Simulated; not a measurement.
# K2GeCl6, a composed functional: a self-consistent calculation at fixed positions

Program: an electronic-structure code (development build), plane waves with its own PAW datasets. The cell is a known structure type with other elements put in, then strained and with its atoms displaced. It was generated, and needn't be a real material.

## Input

Lengths are in Å, energies in eV and positions fractional. Keys for the starting density, mixing and convergence are left out.

```yaml
crystal:
  lattice:
    - [3.205755, 5.69735, 0.000137]
    - [-3.32925, 5.76865, -0.101929]
    - [0.08445, -0.048626, 5.471422]
  atoms:
    - { symbol: K, position: [0.32988, 0.347056, 0.71296] }
    - { symbol: K, position: [0.677656, 0.662486, 0.303417] }
    - { symbol: Ge, position: [0.986956, 0.001355, 0.012173] }
    - { symbol: Cl, position: [0.147938, 0.698662, 0.203815] }
    - { symbol: Cl, position: [0.137367, 0.133019, 0.205088] }
    - { symbol: Cl, position: [0.693164, 0.161629, 0.228229] }
    - { symbol: Cl, position: [0.842849, 0.306644, 0.774225] }
    - { symbol: Cl, position: [0.300945, 0.847256, 0.790316] }
    - { symbol: Cl, position: [0.853874, 0.850606, 0.773998] }
kpoints:
  mp_grid: { grid: [2, 2, 2], shift: [0, 0, 0] }
magnetization:
  spin_polarized: false
scf:
  occupations: { method: fermi_dirac, width: 0.0446 }
hamiltonian:
  pseudopotentials: { kind: paw }
  xc: { exchange: pbe, correlation: pbe, exx: { coeff: 0.218 } }
total_charge: 1
basis:
  ecutwfc: 420
```

## Result

The hybrid ran on the mesh above. Its free energy and density were then corrected to a 3×3×4 mesh, by adding the change that a PBE run showed between the two meshes.

- Free energy: -13866.1021 eV per cell, -1540.6780 eV per atom (its zero depends on the PAW datasets)
- Valence electrons: 73
- k-points at the start of the run: 8
- Spin: not polarised

Electrons near each atom are the smooth valence density's integral over a sphere (radii in Å: K 1.40, Ge 1.40, Cl 1.28). The spheres may overlap, only waves up to 11 Å⁻¹ are summed, and the values aren't ionic charges.

| Atom | Electrons |
|---|---|
| K 1 | 7.79 |
| K 2 | 7.79 |
| Ge 3 | 14.95 |
| Cl 4 | 6.40 |
| Cl 5 | 6.50 |
| Cl 6 | 6.39 |
| Cl 7 | 6.28 |
| Cl 8 | 6.28 |
| Cl 9 | 6.33 |

Long-wave Fourier components of the smooth valence density, as its integral over the cell times exp(-iG·r), in electrons:

| h k l | d, Å | Re | Im |
|---|---|---|---|
| 1 1 0 | 5.731 | 16.5 | 1.11 |
| 0 1 0 | 5.728 | 14.0 | 0.41 |
| 1 0 0 | 5.624 | 15.5 | 1.52 |
| 0 0 1 | 5.469 | 15.2 | -0.46 |
| 0 1 -1 | 4.028 | 10.4 | 1.55 |
| 1 1 -1 | 3.991 | 18.8 | 1.80 |
| 1 0 1 | 3.956 | 18.8 | -2.35 |
| 1 1 1 | 3.923 | 9.96 | -0.35 |
| 0 1 1 | 3.887 | 17.9 | -1.59 |
| 1 0 -1 | 3.886 | 9.48 | 0.10 |
| 1 2 0 | 3.329 | 14.1 | -1.44 |
| 2 1 0 | 3.268 | 14.1 | 0.21 |
| 1 -1 0 | 3.266 | 13.3 | 0.08 |
| 1 2 -1 | 2.883 | 6.09 | 1.83 |

This state isn't known to be the ground state.
